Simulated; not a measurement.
# CsBiCl6, r2SCAN: a self-consistent calculation at fixed positions

Program: an electronic-structure code (development build), plane waves with its own PAW datasets. The cell is a crystal's, with a point defect. It was generated, and needn't be a real material.

## Input

Lengths are in Å, energies in eV and positions fractional. Keys for the starting density, mixing and convergence are left out.

```yaml
crystal:
  lattice:
    - [4.616703, 2.708344, 3.120127]
    - [-4.722257, 2.710961, 3.269704]
    - [-0.050511, -5.527083, 3.284363]
  atoms:
    - { symbol: Cs, position: [0.501297, 0.482611, 0.49775] }
    - { symbol: Bi, position: [0.716549, 0.791206, 0.088605] }
    - { symbol: Cl, position: [0.098978, 0.733817, 0.796368] }
    - { symbol: Cl, position: [0.789065, 0.109032, 0.703076] }
    - { symbol: Cl, position: [0.268777, 0.20401, 0.899634] }
    - { symbol: Cl, position: [0.893357, 0.300655, 0.185937] }
    - { symbol: Cl, position: [0.216009, 0.894768, 0.298999] }
    - { symbol: Cl, position: [0.014127, 0.002289, 0.014914] }
kpoints:
  mp_grid: { grid: [3, 3, 3], shift: [0.0, 0.0, 0.5] }
magnetization:
  spin_polarized: false
scf:
  occupations: { method: gaussian, width: 0.0982 }
  lower_state_search: "off"
hamiltonian:
  pseudopotentials: { kind: paw }
  xc: r2scan
basis:
  ecutwfc: 500
```

## Result

- Free energy: -24597.6254 eV per cell, -3074.7032 eV per atom (its zero depends on the PAW datasets)
- Energy extrapolated to zero smearing: -24597.6048 eV per cell
- Valence electrons: 66
- k-points at the start of the run: 14
- Spin: not polarised

Electrons near each atom are the smooth valence density's integral over a sphere (radii in Å: Cs 1.40, Bi 1.40, Cl 1.28). The spheres may overlap, only waves up to 11 Å⁻¹ are summed, and the values aren't ionic charges.

| Atom | Electrons |
|---|---|
| Cs 1 | 6.67 |
| Bi 2 | 12.72 |
| Cl 3 | 6.15 |
| Cl 4 | 6.12 |
| Cl 5 | 6.29 |
| Cl 6 | 6.13 |
| Cl 7 | 6.15 |
| Cl 8 | 6.51 |

Long-wave Fourier components of the smooth valence density, as its integral over the cell times exp(-iG·r), in electrons:

| h k l | d, Å | Re | Im |
|---|---|---|---|
| 0 0 1 | 6.339 | 15.0 | -3.28 |
| 0 1 0 | 6.274 | 11.0 | 5.39 |
| 1 0 0 | 6.101 | 8.07 | 5.79 |
| 0 1 -1 | 4.735 | 5.33 | 4.86 |
| 1 0 -1 | 4.730 | 5.24 | 3.87 |
| 1 -1 0 | 4.668 | 12.5 | 0.85 |
| 0 1 1 | 4.226 | 14.8 | 4.67 |
| 1 1 0 | 4.130 | 6.08 | -0.75 |
| 1 0 1 | 4.124 | 13.4 | 5.26 |
| 1 -1 -1 | 3.795 | 8.30 | 4.35 |
| 1 1 -1 | 3.759 | -0.35 | -4.10 |
| 1 -1 1 | 3.723 | 10.3 | 0.52 |
| 1 1 1 | 3.223 | -21.2 | 1.33 |
| 0 0 2 | 3.169 | -0.30 | -5.00 |

This state isn't known to be the ground state.
